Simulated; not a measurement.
# Te2Tm2, r2SCAN: a self-consistent calculation at fixed positions

Program: an electronic-structure code (development build), plane waves with its own PAW datasets. The cell is strained, with displaced atoms. It was generated, and needn't be a real material.

## Input

Lengths are in Å, energies in eV and positions fractional. Keys for the starting density, mixing and convergence are left out.

```yaml
crystal:
  lattice:
    - [-3.044438, -0.036378, 2.985543]
    - [2.872499, -0.033742, 2.813604]
    - [0.002636, 6.406294, -0.07012]
  atoms:
    - { symbol: Te, position: [0.990892, 0.971985, 0.003854] }
    - { symbol: Te, position: [0.498591, 0.491833, 0.506099] }
    - { symbol: Tm, position: [0.004663, 0.984147, 0.508905], spin: 2.0 }
    - { symbol: Tm, position: [0.488689, 0.516969, 0.99466], spin: 2.0 }
kpoints:
  mp_grid: { grid: [4, 5, 3], shift: [0.0, 0.0, 0.0] }
magnetization:
  spin_polarized: true
scf:
  occupations: { method: fermi_dirac }
hamiltonian:
  pseudopotentials: { kind: paw }
  xc: r2scan
basis:
  ecutwfc: 500
```

## Result

- Free energy: -39841.7554 eV per cell, -9960.4388 eV per atom (its zero depends on the PAW datasets)
- Energy extrapolated to zero smearing: -39841.6869 eV per cell
- Valence electrons: 78
- k-points at the start of the run: 31
- Spin: collinear
- Total spin moment of the cell: about 2.5 μB

Electrons near each atom are the smooth valence density's integral over a sphere (radii in Å: Te 1.40, Tm 1.40). The spheres may overlap, only waves up to 11 Å⁻¹ are summed, and the values aren't ionic charges. The spin moments are the program's own, from other spheres that don't overlap.

| Atom | Electrons | Spin moment, μB |
|---|---|---|
| Te 1 | 14.40 | 0.00 |
| Te 2 | 14.37 | -0.01 |
| Tm 3 | 20.93 | 1.30 |
| Tm 4 | 20.94 | 1.29 |

Long-wave Fourier components of the smooth valence density, as the integral over the cell of the density times exp(-iG·r), in electrons:

| h k l | d, Å | Re | Im |
|---|---|---|---|
| 0 0 1 | 6.405 | 0.03 | 2.06 |
| 1 0 0 | 4.263 | 0.02 | -1.28 |
| 0 1 0 | 4.020 | -0.16 | 5.20 |
| 1 0 -1 | 3.576 | -12.8 | 0.30 |
| 1 0 1 | 3.522 | -12.6 | -0.29 |
| 0 1 -1 | 3.430 | -12.6 | 2.80 |
| 0 1 1 | 3.380 | -12.8 | 2.22 |
| 0 0 2 | 3.203 | 52.6 | -1.98 |
| 1 -1 0 | 2.955 | 49.4 | -0.74 |
| 1 1 0 | 2.895 | 48.7 | 3.19 |
| 1 -1 1 | 2.683 | -0.13 | 5.29 |
| 1 -1 -1 | 2.683 | -0.15 | 2.41 |
| 1 1 -1 | 2.661 | -0.15 | -1.56 |
| 1 1 1 | 2.616 | -0.17 | 1.31 |

This state isn't known to be the ground state. An open f shell has many self-consistent states, and a run often ends in a higher one.
